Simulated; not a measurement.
# Sc2Fe2F6, r2SCAN: a self-consistent calculation at fixed positions

Program: an electronic-structure code (development build), plane waves with its own PAW datasets. The cell is a known structure type with other elements put in, at an estimated volume. It was generated, and needn't be a real material.

## Input

Lengths are in Å, energies in eV and positions fractional. Keys for the starting density, mixing and convergence are left out.

```yaml
crystal:
  lattice:
    - [3.13188976, 0.0, 0.0]
    - [1.56594538, -5.09483409, 0.0]
    - [0.0, 0.0, -7.44484411]
  atoms:
    - { symbol: Sc, position: [0.7457, 0.5086, 0.75] }
    - { symbol: Sc, position: [0.2543, 0.4914, 0.25] }
    - { symbol: Fe, position: [0.0, 0.0, 0.0], spin: 4.0 }
    - { symbol: Fe, position: [0.0, 0.0, 0.5], spin: 4.0 }
    - { symbol: F, position: [0.0842, 0.8316, 0.75] }
    - { symbol: F, position: [0.9158, 0.1684, 0.25] }
    - { symbol: F, position: [0.6278, 0.7444, 0.0563] }
    - { symbol: F, position: [0.3722, 0.2556, 0.5563] }
    - { symbol: F, position: [0.3722, 0.2556, 0.9437] }
    - { symbol: F, position: [0.6278, 0.7444, 0.4437] }
kpoints:
  mp_grid: { grid: [6, 4, 3], shift: [0.0, 0.5, 0.0] }
magnetization:
  spin_polarized: true
  magnetic_field: 87.57
scf:
  occupations: { method: fermi_dirac }
hamiltonian:
  pseudopotentials: { kind: paw }
  xc: r2scan
total_charge: -1
basis:
  ecutwfc: 500
```

## Result

- Free energy: -18103.5204 eV per cell, -1810.3520 eV per atom (its zero depends on the PAW datasets)
- Energy extrapolated to zero smearing: -18103.4415 eV per cell
- Valence electrons: 97
- k-points at the start of the run: 24
- Spin: collinear
- Total spin moment of the cell: about 3.3 μB

Electrons near each atom are the smooth valence density's integral over a sphere (radii in Å: Sc 1.40, Fe 1.40, F 0.96). The spheres may overlap, only waves up to 11 Å⁻¹ are summed, and the values aren't ionic charges. The spin moments are the program's own, from other spheres that don't overlap.

| Atom | Electrons | Spin moment, μB |
|---|---|---|
| Sc 1 | 9.65 | -0.82 |
| Sc 2 | 9.65 | -0.82 |
| Fe 3 | 15.83 | 2.77 |
| Fe 4 | 15.83 | 2.77 |
| F 5 | 6.81 | 0.02 |
| F 6 | 6.81 | 0.02 |
| F 7 | 6.78 | 0.01 |
| F 8 | 6.78 | 0.01 |
| F 9 | 6.78 | 0.01 |
| F 10 | 6.78 | 0.01 |

Long-wave Fourier components of the smooth valence density, as its integral over the cell times exp(-iG·r), in electrons:

| h k l | d, Å | Re | Im |
|---|---|---|---|
| 0 1 0 | 5.095 | 16.0 | 0.00 |
| 0 1 1 | 4.205 | -2.97 | 0.00 |
| 0 1 -1 | 4.205 | 2.97 | 0.00 |
| 0 0 2 | 3.722 | 16.6 | 0.00 |
| 0 1 2 | 3.006 | 30.0 | 0.00 |
| 0 1 -2 | 3.006 | 30.0 | 0.00 |
| 1 0 0 | 2.994 | 16.9 | 0.00 |
| 1 1 0 | 2.994 | 16.9 | 0.00 |
| 1 0 1 | 2.777 | -1.54 | 0.00 |
| 1 0 -1 | 2.777 | 1.54 | 0.00 |
| 1 1 1 | 2.777 | 1.54 | 0.00 |
| 1 1 -1 | 2.777 | -1.54 | 0.00 |
| 0 2 0 | 2.547 | 7.06 | 0.00 |
| 0 2 1 | 2.410 | -7.43 | 0.00 |

This state isn't known to be the ground state.
